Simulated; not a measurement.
# W2P6, r2SCAN: a self-consistent calculation at fixed positions

Program: an electronic-structure code (development build), plane waves with its own PAW datasets. The cell is a known structure type with other elements put in, at an estimated volume. It was generated, and needn't be a real material.

## Input

Lengths are in Å, energies in eV and positions fractional. Keys for the starting density, mixing and convergence are left out.

```yaml
crystal:
  lattice:
    - [5.22223725, 0.0, 0.0]
    - [0.0, 5.22223725, 0.0]
    - [0.0, 0.0, 5.22223725]
  atoms:
    - { symbol: W, position: [0.0, 0.0, 0.0] }
    - { symbol: W, position: [0.5, 0.5, 0.5] }
    - { symbol: P, position: [0.25, 0.0, 0.5] }
    - { symbol: P, position: [0.5, 0.75, 0.0] }
    - { symbol: P, position: [0.75, 0.0, 0.5] }
    - { symbol: P, position: [0.5, 0.25, 0.0] }
    - { symbol: P, position: [0.0, 0.5, 0.75] }
    - { symbol: P, position: [0.0, 0.5, 0.25] }
kpoints:
  mp_grid: { grid: [4, 4, 4], shift: [0.0, 0.0, 0.0] }
magnetization:
  spin_polarized: false
scf:
  occupations: { method: fermi_dirac }
  lower_state_search: "off"
hamiltonian:
  pseudopotentials: { kind: paw }
  xc: r2scan
basis:
  ecutwfc: 500
```

## Result

- Free energy: -25343.4636 eV per cell, -3167.9330 eV per atom (its zero depends on the PAW datasets)
- Energy extrapolated to zero smearing: -25343.3869 eV per cell
- Valence electrons: 58
- k-points at the start of the run: 10
- Spin: not polarised

Electrons near each atom are the smooth valence density's integral over a sphere (radii in Å: W 1.40, P 1.39). The spheres may overlap, only waves up to 11 Å⁻¹ are summed, and the values aren't ionic charges.

| Atom | Electrons |
|---|---|
| W 1 | 11.95 |
| W 2 | 11.95 |
| P 3 | 4.27 |
| P 4 | 4.27 |
| P 5 | 4.27 |
| P 6 | 4.27 |
| P 7 | 4.27 |
| P 8 | 4.27 |

Long-wave Fourier components of the smooth valence density, as its integral over the cell times exp(-iG·r), in electrons:

| h k l | d, Å | Re | Im |
|---|---|---|---|
| 0 1 1 | 3.693 | 12.8 | 0.00 |
| 0 1 -1 | 3.693 | 12.8 | 0.00 |
| 1 0 1 | 3.693 | 12.8 | 0.00 |
| 1 0 -1 | 3.693 | 12.8 | 0.00 |
| 1 1 0 | 3.693 | 12.8 | 0.00 |
| 1 -1 0 | 3.693 | 12.8 | 0.00 |
| 0 0 2 | 2.611 | 14.3 | 0.00 |
| 0 2 0 | 2.611 | 14.3 | 0.00 |
| 2 0 0 | 2.611 | 14.3 | 0.00 |
| 0 1 2 | 2.336 | 3.15 | 0.00 |
| 0 1 -2 | 2.336 | 3.15 | 0.00 |
| 0 2 1 | 2.336 | -3.15 | 0.00 |
| 0 2 -1 | 2.336 | -3.15 | 0.00 |
| 1 0 2 | 2.336 | -3.15 | 0.00 |

This state isn't known to be the ground state.
